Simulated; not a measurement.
# W2C2, PBEsol with spin-orbit coupling: a self-consistent calculation at fixed positions

Program: an electronic-structure code (development build), plane waves with its own PAW datasets. The cell matches entry 2102280 of the Crystallography Open Database, at 0.984 times its volume per atom.

## Input

Lengths are in Å, energies in eV and positions fractional. Keys for the starting density, mixing and convergence are left out.

```yaml
crystal:
  lattice:
    - [2.88615789, 0.0, 0.0]
    - [-2.88615789, 4.99898022, 0.0]
    - [0.0, 0.0, 2.81344942]
  atoms:
    - { symbol: W, position: [0.0, 0.0, 0.0], spin: 1, spin_axis: [0.0, 0.0, 1.0] }
    - { symbol: W, position: [0.0, 0.5, 0.0], spin: 1, spin_axis: [0.0, 0.0, 1.0] }
    - { symbol: C, position: [0.66667, 0.166665, 0.5] }
    - { symbol: C, position: [0.66667, 0.666665, 0.5] }
kpoints:
  mp_grid: { grid: [7, 4, 6], shift: [0.0, 0.0, 0.5] }
magnetization:
  noncollinear: true
  spin_orbit: true
scf:
  occupations: { method: cold, width: 0.0264 }
hamiltonian:
  pseudopotentials: { kind: paw_fr }
  xc: pbesol
basis:
  ecutwfc: 420
```

## Result

- Free energy: -21055.7379 eV per cell, -5263.9345 eV per atom (its zero depends on the PAW datasets)
- Energy extrapolated to zero smearing: -21055.7378 eV per cell
- Valence electrons: 36
- k-points at the start of the run: 84
- Spin: spinor wavefunctions, with every site's spin moment under 0.01 μB

Electrons near each atom are the smooth valence density's integral over a sphere (radii in Å: W 1.40, C 1.06). The spheres may overlap, only waves up to 11 Å⁻¹ are summed, and the values aren't ionic charges.

| Atom | Electrons |
|---|---|
| W 1 | 13.10 |
| W 2 | 13.10 |
| C 3 | 4.12 |
| C 4 | 4.12 |

Long-wave Fourier components of the smooth valence density, as its integral over the cell times exp(-iG·r), in electrons:

| h k l | d, Å | Re | Im |
|---|---|---|---|
| 0 0 1 | 2.813 | 9.16 | 0.00 |
| 0 2 0 | 2.499 | 9.62 | -3.19 |
| 1 0 0 | 2.499 | 9.62 | 3.19 |
| 1 -2 0 | 2.499 | 9.62 | -3.19 |
| 0 2 1 | 1.869 | 7.68 | 1.79 |
| 0 2 -1 | 1.869 | 7.68 | 1.79 |
| 1 0 1 | 1.869 | 7.69 | -1.79 |
| 1 0 -1 | 1.869 | 7.69 | -1.79 |
| 1 -2 1 | 1.869 | 7.68 | 1.79 |
| 1 -2 -1 | 1.869 | 7.68 | 1.79 |
| 1 2 0 | 1.443 | 3.98 | 0.00 |
| 1 -4 0 | 1.443 | 3.99 | 0.00 |
| 2 -2 0 | 1.443 | 3.98 | 0.00 |
| 0 0 2 | 1.407 | 3.57 | 0.00 |

This state isn't known to be the ground state.
